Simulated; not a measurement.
# GeI4, PBE: a self-consistent calculation at fixed positions

Program: an electronic-structure code (development build), plane waves with its own PAW datasets. The cell is a known structure type with other elements put in, then strained and with its atoms displaced. It was generated, and needn't be a real material.

## Input

Lengths are in Å, energies in eV and positions fractional. Keys for the starting density, mixing and convergence are left out.

```yaml
crystal:
  lattice:
    - [6.192215, 0.127671, 0.041765]
    - [0.127671, 6.540313, -0.025896]
    - [0.041765, -0.025896, 5.92387]
  atoms:
    - { symbol: Ge, position: [0.962228, 0.979905, 0.957999] }
    - { symbol: I, position: [0.250401, 0.242074, 0.244136] }
    - { symbol: I, position: [0.723036, 0.745977, 0.231463] }
    - { symbol: I, position: [0.251185, 0.74702, 0.739492] }
    - { symbol: I, position: [0.73745, 0.263727, 0.755093] }
kpoints:
  mp_grid: { grid: [3, 3, 3], shift: [0.0, 0.0, 0.0] }
magnetization:
  spin_polarized: false
scf:
  occupations: { method: cold, width: 0.1903 }
  lower_state_search: "off"
hamiltonian:
  pseudopotentials: { kind: paw }
  xc: pbe
basis:
  ecutwfc: 420
```

## Result

- Free energy: -34346.9803 eV per cell, -6869.3961 eV per atom (its zero depends on the PAW datasets)
- Energy extrapolated to zero smearing: -34346.9977 eV per cell
- Valence electrons: 82
- k-points at the start of the run: 14
- Spin: not polarised

Electrons near each atom are the smooth valence density's integral over a sphere (radii in Å: Ge 1.40, I 1.40). The spheres may overlap, only waves up to 11 Å⁻¹ are summed, and the values aren't ionic charges.

| Atom | Electrons |
|---|---|
| Ge 1 | 12.59 |
| I 2 | 14.97 |
| I 3 | 15.01 |
| I 4 | 15.03 |
| I 5 | 15.03 |

Long-wave Fourier components of the smooth valence density, as its integral over the cell times exp(-iG·r), in electrons:

| h k l | d, Å | Re | Im |
|---|---|---|---|
| 0 1 0 | 6.536 | 11.3 | 1.57 |
| 1 0 0 | 6.188 | 8.35 | 2.54 |
| 0 0 1 | 5.923 | 13.7 | 3.14 |
| 1 1 0 | 4.587 | 10.7 | 0.94 |
| 0 1 -1 | 4.408 | 11.0 | -0.10 |
| 1 -1 0 | 4.406 | 11.0 | 0.63 |
| 0 1 1 | 4.370 | 10.1 | 2.39 |
| 1 0 1 | 4.309 | 9.10 | 8.72 |
| 1 0 -1 | 4.249 | 10.9 | 0.87 |
| 1 1 1 | 3.634 | 3.53 | 52.1 |
| 1 1 -1 | 3.619 | 11.1 | -45.5 |
| 1 -1 1 | 3.562 | 14.5 | -41.7 |
| 1 -1 -1 | 3.509 | 9.78 | 43.7 |
| 0 2 0 | 3.268 | -33.4 | 2.33 |

This state isn't known to be the ground state.
